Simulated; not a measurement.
# O6Ba2MoMn, LDA: a self-consistent calculation at fixed positions

Program: an electronic-structure code (development build), plane waves with its own PAW datasets. The cell is strained, with displaced atoms. It was generated, and needn't be a real material.

## Input

Lengths are in Å, energies in eV and positions fractional. Keys for the starting density, mixing and convergence are left out.

```yaml
crystal:
  lattice:
    - [-0.150341, 3.869098, 4.105876]
    - [4.019949, -0.155883, 4.111419]
    - [4.100478, 3.95517, -0.236413]
  atoms:
    - { symbol: O, position: [0.738302, 0.263262, 0.262708] }
    - { symbol: O, position: [0.264986, 0.737674, 0.267112] }
    - { symbol: O, position: [0.273952, 0.736239, 0.739849] }
    - { symbol: O, position: [0.741836, 0.261405, 0.730917] }
    - { symbol: O, position: [0.248969, 0.263542, 0.736647] }
    - { symbol: O, position: [0.737271, 0.73424, 0.264209] }
    - { symbol: Ba, position: [0.253447, 0.253419, 0.2543] }
    - { symbol: Ba, position: [0.755256, 0.754726, 0.745548] }
    - { symbol: Mo, position: [0.505119, 0.506136, 0.492862] }
    - { symbol: Mn, position: [0.007346, 0.991581, 0.993389] }
kpoints:
  mp_grid: { grid: [4, 4, 4], shift: [0.0, 0.0, 0.0] }
magnetization:
  spin_polarized: false
scf:
  occupations: { method: fermi_dirac }
  lower_state_search: "off"
hamiltonian:
  pseudopotentials: { kind: paw }
  xc: lda
basis:
  ecutwfc: 420
```

## Result

- Free energy: -23582.0373 eV per cell, -2358.2037 eV per atom (its zero depends on the PAW datasets)
- Energy extrapolated to zero smearing: -23581.9293 eV per cell
- Valence electrons: 85
- k-points at the start of the run: 36
- Spin: not polarised

Electrons near each atom are the smooth valence density's integral over a sphere (radii in Å: O 0.95, Ba 1.40, Mo 1.40, Mn 1.40). The spheres may overlap, only waves up to 11 Å⁻¹ are summed, and the values aren't ionic charges.

| Atom | Electrons |
|---|---|
| O 1 | 5.63 |
| O 2 | 5.68 |
| O 3 | 5.63 |
| O 4 | 5.66 |
| O 5 | 5.58 |
| O 6 | 5.63 |
| Ba 7 | 7.38 |
| Ba 8 | 7.38 |
| Mo 9 | 13.60 |
| Mn 10 | 14.35 |

Long-wave Fourier components of the smooth valence density, as its integral over the cell times exp(-iG·r), in electrons:

| h k l | d, Å | Re | Im |
|---|---|---|---|
| 0 0 1 | 4.898 | -1.26 | 0.09 |
| 0 1 0 | 4.784 | -0.59 | 1.01 |
| 1 0 0 | 4.765 | -0.23 | -0.21 |
| 1 1 1 | 4.543 | 0.26 | 0.84 |
| 1 1 0 | 4.216 | 21.3 | -1.13 |
| 0 1 1 | 4.130 | 21.3 | 1.68 |
| 1 0 1 | 3.984 | 21.3 | 0.44 |
| 1 0 -1 | 3.037 | 16.0 | -2.10 |
| 0 1 -1 | 2.986 | 15.9 | -0.67 |
| 1 -1 0 | 2.896 | 15.2 | -0.10 |
| 1 2 1 | 2.871 | 14.8 | -0.12 |
| 1 1 2 | 2.840 | 14.8 | 1.61 |
| 2 1 1 | 2.813 | 14.5 | -2.08 |
| 1 1 -1 | 2.604 | 3.23 | 0.57 |

This state isn't known to be the ground state.
